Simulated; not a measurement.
# ReTl2Cl6, PBE with spin-orbit coupling: a self-consistent calculation at fixed positions

Program: an electronic-structure code (development build), plane waves with its own PAW datasets. The cell is a known structure type with other elements put in, then strained and with its atoms displaced. It was generated, and needn't be a real material.

## Input

Lengths are in Å, energies in eV and positions fractional. Keys for the starting density, mixing and convergence are left out.

```yaml
crystal:
  lattice:
    - [6.766705, 0.106044, 0.040232]
    - [-3.291516, 5.760484, -0.140991]
    - [-3.318606, 1.766394, 5.593119]
  atoms:
    - { symbol: Re, position: [0.506962, 0.504606, 0.519666] }
    - { symbol: Tl, position: [0.761496, 0.237161, 0.308644] }
    - { symbol: Tl, position: [0.226948, 0.755622, 0.67604] }
    - { symbol: Cl, position: [0.341685, 0.269709, 0.257208] }
    - { symbol: Cl, position: [0.711557, 0.8367, 0.236659] }
    - { symbol: Cl, position: [0.132829, 0.626021, 0.241766] }
    - { symbol: Cl, position: [0.626712, 0.699862, 0.769677] }
    - { symbol: Cl, position: [0.29594, 0.1817, 0.735089] }
    - { symbol: Cl, position: [0.867134, 0.397668, 0.711556] }
kpoints:
  mp_grid: { grid: [3, 3, 3], shift: [0.5, 0.0, 0.0] }
magnetization:
  noncollinear: true
  spin_orbit: true
scf:
  occupations: { method: fermi_dirac, width: 0.0993 }
hamiltonian:
  pseudopotentials: { kind: paw_fr }
  xc: pbe
basis:
  ecutwfc: 420
```

## Result

- Free energy: -40336.3741 eV per cell, -4481.8193 eV per atom (its zero depends on the PAW datasets)
- Energy extrapolated to zero smearing: -40336.2747 eV per cell
- Valence electrons: 83
- k-points at the start of the run: 14
- Spin: spinor wavefunctions, with every site's spin moment under 0.01 μB

Electrons near each atom are the smooth valence density's integral over a sphere (radii in Å: Re 1.40, Tl 1.40, Cl 1.28). The spheres may overlap, only waves up to 11 Å⁻¹ are summed, and the values aren't ionic charges.

| Atom | Electrons |
|---|---|
| Re 1 | 13.74 |
| Tl 2 | 11.24 |
| Tl 3 | 11.28 |
| Cl 4 | 6.25 |
| Cl 5 | 6.22 |
| Cl 6 | 6.21 |
| Cl 7 | 6.38 |
| Cl 8 | 6.34 |
| Cl 9 | 6.29 |

Long-wave Fourier components of the smooth valence density, as its integral over the cell times exp(-iG·r), in electrons:

| h k l | d, Å | Re | Im |
|---|---|---|---|
| 0 0 1 | 5.649 | -21.4 | 0.75 |
| 1 0 0 | 5.578 | -12.4 | -0.05 |
| 0 1 0 | 5.566 | -16.7 | 0.46 |
| 1 -1 -1 | 5.406 | -9.58 | -0.52 |
| 1 0 -1 | 4.880 | -2.45 | 2.74 |
| 1 -1 0 | 4.839 | -1.06 | -0.94 |
| 0 1 1 | 4.699 | -0.31 | -2.28 |
| 0 1 -1 | 3.494 | 19.3 | 4.15 |
| 1 0 1 | 3.431 | 17.4 | -1.01 |
| 1 1 0 | 3.407 | 11.6 | -0.04 |
| 2 -1 -1 | 3.382 | 17.2 | 1.96 |
| 1 -1 -2 | 3.364 | 16.1 | -0.95 |
| 1 -2 -1 | 3.315 | 13.7 | 0.49 |
| 1 -1 1 | 2.964 | 2.83 | 2.77 |

A later search on this cell and these settings reached a state 14 meV per atom lower, so the state above isn't the ground state.
